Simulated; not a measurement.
# Al2KGe2, PBE: a self-consistent calculation at fixed positions

Program: an electronic-structure code (development build), plane waves with its own PAW datasets. The cell is a known structure type with other elements put in, at an estimated volume. It was generated, and needn't be a real material.

## Input

Lengths are in Å, energies in eV and positions fractional. Keys for the starting density, mixing and convergence are left out.

```yaml
crystal:
  lattice:
    - [4.427641, 0.0, 0.0]
    - [-2.213821, 3.834454, 0.0]
    - [0.0, 0.0, 7.040588]
  atoms:
    - { symbol: Al, position: [0.3333, 0.6667, 0.6415] }
    - { symbol: Al, position: [0.6667, 0.3333, 0.3585] }
    - { symbol: K, position: [0.0, 0.0, 0.0] }
    - { symbol: Ge, position: [0.3333, 0.6667, 0.25137] }
    - { symbol: Ge, position: [0.6667, 0.3333, 0.74863] }
kpoints:
  mp_grid: { grid: [5, 5, 3], shift: [0.0, 0.0, 0.5] }
magnetization:
  spin_polarized: false
scf:
  occupations: { method: fermi_dirac }
  lower_state_search: "off"
hamiltonian:
  pseudopotentials: { kind: paw }
  xc: pbe
basis:
  ecutwfc: 420
```

## Result

- Free energy: -11202.5523 eV per cell, -2240.5105 eV per atom (its zero depends on the PAW datasets)
- Energy extrapolated to zero smearing: -11202.5065 eV per cell
- Valence electrons: 43
- k-points at the start of the run: 24
- Spin: not polarised

Electrons near each atom are the smooth valence density's integral over a sphere (radii in Å: Al 1.40, K 1.40, Ge 1.40). The spheres may overlap, only waves up to 11 Å⁻¹ are summed, and the values aren't ionic charges.

| Atom | Electrons |
|---|---|
| Al 1 | 1.91 |
| Al 2 | 1.91 |
| K 3 | 7.98 |
| Ge 4 | 12.93 |
| Ge 5 | 12.93 |

Long-wave Fourier components of the smooth valence density, as its integral over the cell times exp(-iG·r), in electrons:

| h k l | d, Å | Re | Im |
|---|---|---|---|
| 0 0 1 | 7.041 | 4.87 | 0.00 |
| 1 0 0 | 3.834 | -5.95 | 0.00 |
| 0 1 0 | 3.834 | -5.95 | 0.00 |
| 1 -1 0 | 3.834 | -5.96 | 0.00 |
| 0 0 2 | 3.520 | -15.7 | 0.00 |
| 1 0 1 | 3.367 | -10.8 | 0.00 |
| 1 0 -1 | 3.367 | 23.0 | 0.00 |
| 0 1 1 | 3.367 | 23.0 | 0.00 |
| 0 1 -1 | 3.367 | -10.8 | 0.00 |
| 1 -1 1 | 3.367 | 23.0 | 0.00 |
| 1 -1 -1 | 3.367 | -10.8 | 0.00 |
| 1 0 2 | 2.593 | 13.2 | 0.00 |
| 1 0 -2 | 2.593 | 13.2 | 0.00 |
| 0 1 2 | 2.593 | 13.2 | 0.00 |

This state isn't known to be the ground state.
